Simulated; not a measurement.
# Ni3B6Yb2, a composed functional: a self-consistent calculation at fixed positions

Program: an electronic-structure code (development build), plane waves with its own PAW datasets. The cell is strained, with displaced atoms. It was generated, and needn't be a real material.

## Input

Lengths are in Å, energies in eV and positions fractional. Keys for the starting density, mixing and convergence are left out.

```yaml
crystal:
  lattice:
    - [3.851388, 4.348765, -0.020918]
    - [3.874809, -4.369526, 0.00628]
    - [0.006608, 0.010884, -3.49103]
  atoms:
    - { symbol: Ni, position: [0.247662, 0.235355, 0.034382] }
    - { symbol: Ni, position: [0.767445, 0.764432, 0.025843] }
    - { symbol: B, position: [0.422558, 0.072439, 0.501894] }
    - { symbol: B, position: [0.619556, 0.934625, 0.505072] }
    - { symbol: B, position: [0.056874, 0.376775, 0.495711] }
    - { symbol: B, position: [0.928072, 0.613819, 0.483102] }
    - { symbol: B, position: [0.378475, 0.365917, 0.461282] }
    - { symbol: B, position: [0.643441, 0.617106, 0.497768] }
    - { symbol: Yb, position: [0.256258, 0.731592, 0.006389] }
    - { symbol: Yb, position: [0.719405, 0.267012, 0.991211] }
    - { symbol: Ni, position: [0.99162, 0.990183, 0.530203] }
kpoints:
  mp_grid: { grid: [3, 3, 5], shift: [0.0, 0.5, 0.5] }
magnetization:
  spin_polarized: false
scf:
  occupations: { method: fermi_dirac }
  lower_state_search: standard
hamiltonian:
  pseudopotentials: { kind: paw }
  xc: { exchange: r2scan, correlation: pbe }
basis:
  ecutwfc: 500
```

## Result

- Free energy: -46084.7897 eV per cell, -4189.5263 eV per atom (its zero depends on the PAW datasets)
- Energy extrapolated to zero smearing: -46084.6277 eV per cell
- Valence electrons: 120
- k-points at the start of the run: 23
- Spin: not polarised

Electrons near each atom are the smooth valence density's integral over a sphere (radii in Å: Ni 1.38, B 1.15, Yb 1.40). The spheres may overlap, only waves up to 11 Å⁻¹ are summed, and the values aren't ionic charges.

| Atom | Electrons |
|---|---|
| Ni 1 | 18.30 |
| Ni 2 | 18.32 |
| B 3 | 3.37 |
| B 4 | 3.36 |
| B 5 | 3.08 |
| B 6 | 3.35 |
| B 7 | 3.29 |
| B 8 | 3.24 |
| Yb 9 | 22.09 |
| Yb 10 | 22.20 |
| Ni 11 | 17.93 |

Long-wave Fourier components of the smooth valence density, as its integral over the cell times exp(-iG·r), in electrons:

| h k l | d, Å | Re | Im |
|---|---|---|---|
| 0 1 0 | 5.798 | 12.3 | 0.59 |
| 1 0 0 | 5.767 | 11.0 | 1.40 |
| 1 -1 0 | 4.359 | 9.05 | -4.74 |
| 1 1 0 | 3.863 | 14.9 | 6.48 |
| 0 0 1 | 3.491 | 39.6 | -3.09 |
| 1 0 1 | 2.996 | -16.5 | 0.59 |
| 0 1 -1 | 2.992 | -13.6 | -3.03 |
| 0 1 1 | 2.989 | -12.6 | 2.02 |
| 1 0 -1 | 2.977 | -11.3 | -3.73 |
| 0 2 0 | 2.899 | -42.3 | 1.23 |
| 2 0 0 | 2.883 | -41.3 | -0.82 |
| 1 -1 1 | 2.733 | -17.4 | -6.02 |
| 1 -2 0 | 2.725 | 23.4 | 0.01 |
| 1 -1 -1 | 2.717 | -17.2 | -0.12 |

This state isn't known to be the ground state.
